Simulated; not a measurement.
# Sr2N4H8Os, PBE: a self-consistent calculation at fixed positions

Program: an electronic-structure code (development build), plane waves with its own PAW datasets. The cell is a crystal's, with a point defect. It was generated, and needn't be a real material.

## Input

Lengths are in Å, energies in eV and positions fractional. Keys for the starting density, mixing and convergence are left out.

```yaml
crystal:
  lattice:
    - [0.063024, 5.575073, 0.023788]
    - [5.766139, 0.063024, -0.143654]
    - [3.058341, 2.795243, -5.92725]
  atoms:
    - { symbol: Sr, position: [0.002282, 0.008322, 0.002388] }
    - { symbol: Sr, position: [0.743748, 0.233572, 0.510896] }
    - { symbol: "N", position: [0.245974, 0.252721, 0.51015] }
    - { symbol: "N", position: [0.986434, 0.484526, 0.028829] }
    - { symbol: "N", position: [0.514425, 0.018712, 0.977196] }
    - { symbol: "N", position: [0.757147, 0.759997, 0.479555] }
    - { symbol: H, position: [0.846313, 0.697083, 0.606929] }
    - { symbol: H, position: [0.468928, 0.792559, 0.093607] }
    - { symbol: H, position: [0.529278, 0.704461, 0.604332] }
    - { symbol: H, position: [0.458081, 0.11437, 0.101547] }
    - { symbol: H, position: [0.883927, 0.544598, 0.908531] }
    - { symbol: H, position: [0.298913, 0.142907, 0.404631] }
    - { symbol: H, position: [0.205358, 0.548381, 0.900739] }
    - { symbol: H, position: [0.291538, 0.466035, 0.394888] }
    - { symbol: Os, position: [0.465513, 0.507796, 0.032574] }
kpoints:
  mp_grid: { grid: [4, 4, 3], shift: [0.5, 0.5, 0.0] }
magnetization:
  spin_polarized: false
scf:
  occupations: { method: fermi_dirac, width: 0.034 }
  lower_state_search: "off"
hamiltonian:
  pseudopotentials: { kind: paw }
  xc: pbe
basis:
  ecutwfc: 420
```

## Result

- Free energy: -20134.0305 eV per cell, -1342.2687 eV per atom (its zero depends on the PAW datasets)
- Energy extrapolated to zero smearing: -20134.0070 eV per cell
- Valence electrons: 64
- k-points at the start of the run: 24
- Spin: not polarised

Electrons near each atom are the smooth valence density's integral over a sphere (radii in Å: Sr 1.40, N 1.02, H 0.66, Os 1.40). The spheres may overlap, only waves up to 11 Å⁻¹ are summed, and the values aren't ionic charges.

| Atom | Electrons |
|---|---|
| Sr 1 | 7.97 |
| Sr 2 | 7.99 |
| N 3 | 4.99 |
| N 4 | 4.92 |
| N 5 | 4.89 |
| N 6 | 4.92 |
| H 7 | 0.79 |
| H 8 | 0.81 |
| H 9 | 0.73 |
| H 10 | 0.74 |
| H 11 | 0.79 |
| H 12 | 0.76 |
| H 13 | 0.80 |
| H 14 | 0.83 |
| Os 15 | 14.49 |

Long-wave Fourier components of the smooth valence density, as its integral over the cell times exp(-iG·r), in electrons:

| h k l | d, Å | Re | Im |
|---|---|---|---|
| 0 0 1 | 5.862 | 13.4 | -2.83 |
| 0 1 1 | 5.274 | -6.51 | 9.31 |
| 0 1 0 | 5.071 | -6.26 | -6.54 |
| 1 0 0 | 5.052 | -6.91 | 3.93 |
| 1 0 1 | 5.016 | -6.80 | -6.78 |
| 1 1 1 | 4.051 | 11.6 | -1.19 |
| 1 -1 0 | 3.961 | 11.0 | 3.92 |
| 1 1 2 | 3.378 | 3.01 | -2.68 |
| 1 -1 -1 | 3.345 | 2.27 | 4.62 |
| 0 1 2 | 3.311 | -4.02 | -0.81 |
| 1 1 0 | 3.290 | 3.04 | 2.45 |
| 1 -1 1 | 3.222 | 3.16 | -0.37 |
| 1 0 -1 | 3.214 | -3.25 | -8.12 |
| 1 0 2 | 3.186 | -4.04 | 6.11 |

This state isn't known to be the ground state.
